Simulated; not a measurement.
# ErNi5, a composed functional: a self-consistent calculation at fixed positions

Program: an electronic-structure code (development build), plane waves with its own PAW datasets. The cell is a known structure type with other elements put in, at an estimated volume. It was generated, and needn't be a real material.

## Input

Lengths are in Å, energies in eV and positions fractional. Keys for the starting density, mixing and convergence are left out.

```yaml
crystal:
  lattice:
    - [2.400646, 4.158037, 0.0]
    - [-2.400646, 4.158037, 0.0]
    - [0.0, 0.0, 3.89613]
  atoms:
    - { symbol: Er, position: [0.0, 0.0, 0.0] }
    - { symbol: Ni, position: [0.3333, 0.3334, 0.0] }
    - { symbol: Ni, position: [0.6666, 0.6667, 0.0] }
    - { symbol: Ni, position: [0.5, 0.5, 0.5] }
    - { symbol: Ni, position: [0.5, 0.0, 0.5] }
    - { symbol: Ni, position: [0.0, 0.5, 0.5] }
kpoints:
  mp_grid: { grid: [4, 4, 5], shift: [0.0, 0.0, 0.5] }
magnetization:
  spin_polarized: false
scf:
  occupations: { method: fermi_dirac }
  lower_state_search: "off"
hamiltonian:
  pseudopotentials: { kind: paw }
  xc: { exchange: { rpbe: 0.36, slater: 0.64 }, correlation: pbe }
basis:
  ecutwfc: 420
```

## Result

- Free energy: -40795.8690 eV per cell, -6799.3115 eV per atom (its zero depends on the PAW datasets)
- Energy extrapolated to zero smearing: -40795.4440 eV per cell
- Valence electrons: 112
- k-points at the start of the run: 21
- Spin: not polarised

Electrons near each atom are the smooth valence density's integral over a sphere (radii in Å: Er 1.40, Ni 1.38). The spheres may overlap, only waves up to 11 Å⁻¹ are summed, and the values aren't ionic charges.

| Atom | Electrons |
|---|---|
| Er 1 | 20.18 |
| Ni 2 | 17.93 |
| Ni 3 | 17.93 |
| Ni 4 | 17.92 |
| Ni 5 | 17.92 |
| Ni 6 | 17.92 |

Long-wave Fourier components of the smooth valence density, as its integral over the cell times exp(-iG·r), in electrons:

| h k l | d, Å | Re | Im |
|---|---|---|---|
| 0 1 0 | 4.158 | -13.5 | 0.00 |
| 1 0 0 | 4.158 | -13.5 | 0.00 |
| 1 1 0 | 4.158 | -13.5 | 0.00 |
| 0 0 1 | 3.896 | 1.74 | 0.00 |
| 0 1 1 | 2.843 | 14.0 | 0.00 |
| 0 1 -1 | 2.843 | 14.0 | 0.00 |
| 1 0 1 | 2.843 | 14.0 | 0.00 |
| 1 0 -1 | 2.843 | 14.0 | 0.00 |
| 1 1 1 | 2.843 | 14.0 | 0.00 |
| 1 1 -1 | 2.843 | 14.0 | 0.00 |
| 1 -1 0 | 2.401 | 24.1 | 0.01 |
| 1 2 0 | 2.401 | 24.1 | -0.01 |
| 2 1 0 | 2.401 | 24.1 | 0.01 |
| 0 2 0 | 2.079 | 32.1 | 0.01 |

This state isn't known to be the ground state.
